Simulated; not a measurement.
# SiPd3Nd, a composed functional: a self-consistent calculation at fixed positions

Program: an electronic-structure code (development build), plane waves with its own PAW datasets. The cell is a known structure type with other elements put in, then strained and with its atoms displaced. It was generated, and needn't be a real material.

## Input

Lengths are in Å, energies in eV and positions fractional. Keys for the starting density, mixing and convergence are left out.

```yaml
crystal:
  lattice:
    - [4.351718, -0.003682, 0.006758]
    - [-0.003682, 4.351977, -0.003163]
    - [0.006758, -0.003163, 4.356584]
  atoms:
    - { symbol: Si, position: [0.494552, 0.471308, 0.497833] }
    - { symbol: Pd, position: [0.03242, 0.509813, 0.473763] }
    - { symbol: Pd, position: [0.466804, 0.022989, 0.533746] }
    - { symbol: Pd, position: [0.498332, 0.524795, 0.03405] }
    - { symbol: Nd, position: [0.001159, 0.025621, 0.99636] }
kpoints:
  mp_grid: { grid: [4, 4, 4], shift: [0.5, 0.5, 0.0] }
magnetization:
  spin_polarized: false
scf:
  occupations: { method: cold, width: 0.1577 }
  lower_state_search: "off"
hamiltonian:
  pseudopotentials: { kind: paw }
  xc: { exchange: b88, correlation: lda }
basis:
  ecutwfc: 420
```

## Result

- Free energy: -29203.5364 eV per cell, -5840.7073 eV per atom (its zero depends on the PAW datasets)
- Energy extrapolated to zero smearing: -29203.5089 eV per cell
- Valence electrons: 72
- k-points at the start of the run: 32
- Spin: not polarised

Electrons near each atom are the smooth valence density's integral over a sphere (radii in Å: Si 1.40, Pd 1.40, Nd 1.40). The spheres may overlap, only waves up to 11 Å⁻¹ are summed, and the values aren't ionic charges.

| Atom | Electrons |
|---|---|
| Si 1 | 5.97 |
| Pd 2 | 17.83 |
| Pd 3 | 17.86 |
| Pd 4 | 17.80 |
| Nd 5 | 11.62 |

Long-wave Fourier components of the smooth valence density, as its integral over the cell times exp(-iG·r), in electrons:

| h k l | d, Å | Re | Im |
|---|---|---|---|
| 0 0 1 | 4.357 | -7.17 | -2.24 |
| 0 1 0 | 4.352 | -7.41 | -0.90 |
| 1 0 0 | 4.352 | -7.35 | -6.27 |
| 1 0 1 | 3.084 | -3.68 | 3.06 |
| 0 1 -1 | 3.081 | -4.35 | -5.22 |
| 1 -1 0 | 3.080 | -3.34 | 0.37 |
| 0 1 1 | 3.077 | -2.52 | 9.12 |
| 1 1 0 | 3.075 | -3.77 | -0.18 |
| 1 0 -1 | 3.074 | -3.89 | 6.34 |
| 1 -1 1 | 2.519 | 34.2 | 2.11 |
| 1 1 1 | 2.513 | 33.5 | -6.96 |
| 1 -1 -1 | 2.511 | 31.5 | 6.81 |
| 1 1 -1 | 2.511 | 32.9 | -1.89 |
| 0 0 2 | 2.178 | 27.3 | -4.04 |

This state isn't known to be the ground state.
